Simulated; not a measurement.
# Y2Mn2O6, a composed functional: a self-consistent calculation at fixed positions

Program: an electronic-structure code (development build), plane waves with its own PAW datasets. The cell is a slab in vacuum. It was generated, and needn't be a real material.

## Input

Lengths are in Å, energies in eV and positions fractional. Keys for the starting density, mixing and convergence are left out.

```yaml
crystal:
  lattice:
    - [5.425391, 0.0, 0.0]
    - [2.715461, -4.864595, 0.0]
    - [0.0, 0.0, 21.07082321]
  atoms:
    - { symbol: "Y", position: [0.003851, 0.961588, 0.54543851] }
    - { symbol: "Y", position: [0.605944, 0.632057, 0.43528817] }
    - { symbol: Mn, position: [0.979044, 0.965287, 0.40340142], spin: 4.5 }
    - { symbol: Mn, position: [0.333976, 0.315881, 0.53176673], spin: -4.5 }
    - { symbol: O, position: [0.281218, 0.994263, 0.49236499] }
    - { symbol: O, position: [0.979882, 0.656788, 0.48705411] }
    - { symbol: O, position: [0.647863, 0.264551, 0.48190581] }
    - { symbol: O, position: [0.662692, 0.976313, 0.59617985] }
    - { symbol: O, position: [0.359409, 0.559326, 0.58978455] }
    - { symbol: O, position: [0.022008, 0.281107, 0.59659858] }
kpoints:
  mp_grid: { grid: [4, 4, 1], shift: [0.0, 0.0, 0.0] }
magnetization:
  spin_polarized: true
scf:
  occupations: { method: fermi_dirac, width: 0.0701 }
hamiltonian:
  pseudopotentials: { kind: paw }
  xc: { exchange: r2scan, correlation: pbesol }
efield:
  axis: 3
  dipole_correction: true
basis:
  ecutwfc: 500
```

## Result

- Free energy: -18966.4403 eV per cell, -1896.6440 eV per atom (its zero depends on the PAW datasets)
- Energy extrapolated to zero smearing: -18966.4272 eV per cell
- Valence electrons: 88
- k-points at the start of the run: 10
- Spin: collinear
- Total spin moment of the cell: about 4.0 μB

Electrons near each atom are the smooth valence density's integral over a sphere (radii in Å: Y 1.40, Mn 1.40, O 0.95). The spheres may overlap, only waves up to 11 Å⁻¹ are summed, and the values aren't ionic charges. The spin moments are the program's own, from other spheres that don't overlap.

| Atom | Electrons | Spin moment, μB |
|---|---|---|
| Y 1 | 9.53 | -0.01 |
| Y 2 | 8.80 | -0.03 |
| Mn 3 | 13.72 | 4.34 |
| Mn 4 | 14.60 | -2.90 |
| O 5 | 5.79 | 0.03 |
| O 6 | 5.68 | 0.06 |
| O 7 | 5.76 | 0.03 |
| O 8 | 5.38 | 1.01 |
| O 9 | 5.55 | 0.12 |
| O 10 | 5.40 | 0.94 |

Long-wave Fourier components of the smooth valence density, as its integral over the cell times exp(-iG·r), in electrons:

| h k l | d, Å | Re | Im |
|---|---|---|---|
| 0 0 1 | 21.071 | -79.6 | 1.94 |
| 0 0 2 | 10.535 | 57.7 | -3.89 |
| 0 0 3 | 7.024 | -30.3 | 5.50 |
| 0 0 4 | 5.268 | 6.29 | -6.27 |
| 0 1 0 | 4.865 | 10.8 | -4.28 |
| 0 1 1 | 4.740 | -2.04 | 0.30 |
| 0 1 -1 | 4.740 | -15.5 | 8.90 |
| 1 1 0 | 4.740 | 12.4 | 11.8 |
| 1 0 0 | 4.737 | 8.04 | -5.53 |
| 1 1 1 | 4.624 | -13.5 | -18.0 |
| 1 1 -1 | 4.624 | -6.79 | -4.05 |
| 1 0 1 | 4.622 | -1.04 | 1.66 |
| 1 0 -1 | 4.622 | -11.2 | 10.2 |
| 0 1 2 | 4.417 | -7.95 | 1.03 |

This state isn't known to be the ground state.
